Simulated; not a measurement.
# Si4Cl4, a composed functional: a self-consistent calculation at fixed positions

Program: an electronic-structure code (development build), plane waves with its own PAW datasets. The cell is a known structure type with other elements put in, at an estimated volume. It was generated, and needn't be a real material.

## Input

Lengths are in Å, energies in eV and positions fractional. Keys for the starting density, mixing and convergence are left out.

```yaml
crystal:
  lattice:
    - [-3.295418, 3.295418, 4.393257]
    - [3.295418, -3.295418, 4.393257]
    - [3.295418, 3.295418, -4.393257]
  atoms:
    - { symbol: Si, position: [0.0, 0.0, 0.0] }
    - { symbol: Si, position: [0.0, 0.5, 0.0] }
    - { symbol: Si, position: [0.5, 0.0, 0.5] }
    - { symbol: Si, position: [0.0, 0.0, 0.5] }
    - { symbol: Cl, position: [0.43, 0.18, 0.25] }
    - { symbol: Cl, position: [0.18, 0.43, 0.75] }
    - { symbol: Cl, position: [0.57, 0.82, 0.75] }
    - { symbol: Cl, position: [0.82, 0.57, 0.25] }
kpoints:
  mp_grid: { grid: [2, 2, 3], shift: [0, 0, 0] }
magnetization:
  spin_polarized: false
scf:
  occupations: { method: cold, width: 0.2324 }
hamiltonian:
  pseudopotentials: { kind: paw }
  xc:
    exchange: hjs_pbesol
    correlation: pbesol
    exx: { coeff: 0.214, omega: 0.235 }
basis:
  ecutwfc: 420
```

## Result

The hybrid ran on the mesh above. Its free energy and density were then corrected to a 4×4×4 mesh, by adding the change that a PBEsol run showed between the two meshes.

- Free energy: -6763.8675 eV per cell, -845.4834 eV per atom (its zero depends on the PAW datasets)
- Valence electrons: 44
- k-points at the start of the run: 6
- Spin: not polarised

Electrons near each atom are the smooth valence density's integral over a sphere (radii in Å: Si 1.40, Cl 1.28). The spheres may overlap, only waves up to 11 Å⁻¹ are summed, and the values aren't ionic charges.

| Atom | Electrons |
|---|---|
| Si 1 | 2.98 |
| Si 2 | 2.98 |
| Si 3 | 2.98 |
| Si 4 | 2.98 |
| Cl 5 | 6.29 |
| Cl 6 | 6.29 |
| Cl 7 | 6.29 |
| Cl 8 | 6.29 |

Long-wave Fourier components of the smooth valence density, as its integral over the cell times exp(-iG·r), in electrons:

| h k l | d, Å | Re | Im |
|---|---|---|---|
| 0 1 0 | 5.272 | -0.26 | 0.00 |
| 0 1 -1 | 5.272 | 0.25 | 0.00 |
| 1 0 0 | 5.272 | -0.26 | 0.00 |
| 1 0 -1 | 5.272 | -0.25 | 0.00 |
| 1 -1 1 | 3.295 | -15.7 | 0.00 |
| 1 -1 -1 | 3.295 | 15.7 | 0.00 |
| 0 2 -1 | 3.197 | 11.5 | 0.00 |
| 1 1 0 | 3.197 | -11.5 | 0.00 |
| 1 1 -2 | 3.197 | 11.5 | 0.00 |
| 2 0 -1 | 3.197 | -11.5 | 0.00 |
| 0 1 1 | 2.795 | -4.34 | 0.00 |
| 0 1 -2 | 2.795 | 4.36 | 0.00 |
| 1 0 1 | 2.795 | 4.34 | 0.00 |
| 1 0 -2 | 2.795 | 4.36 | 0.00 |

This state isn't known to be the ground state.
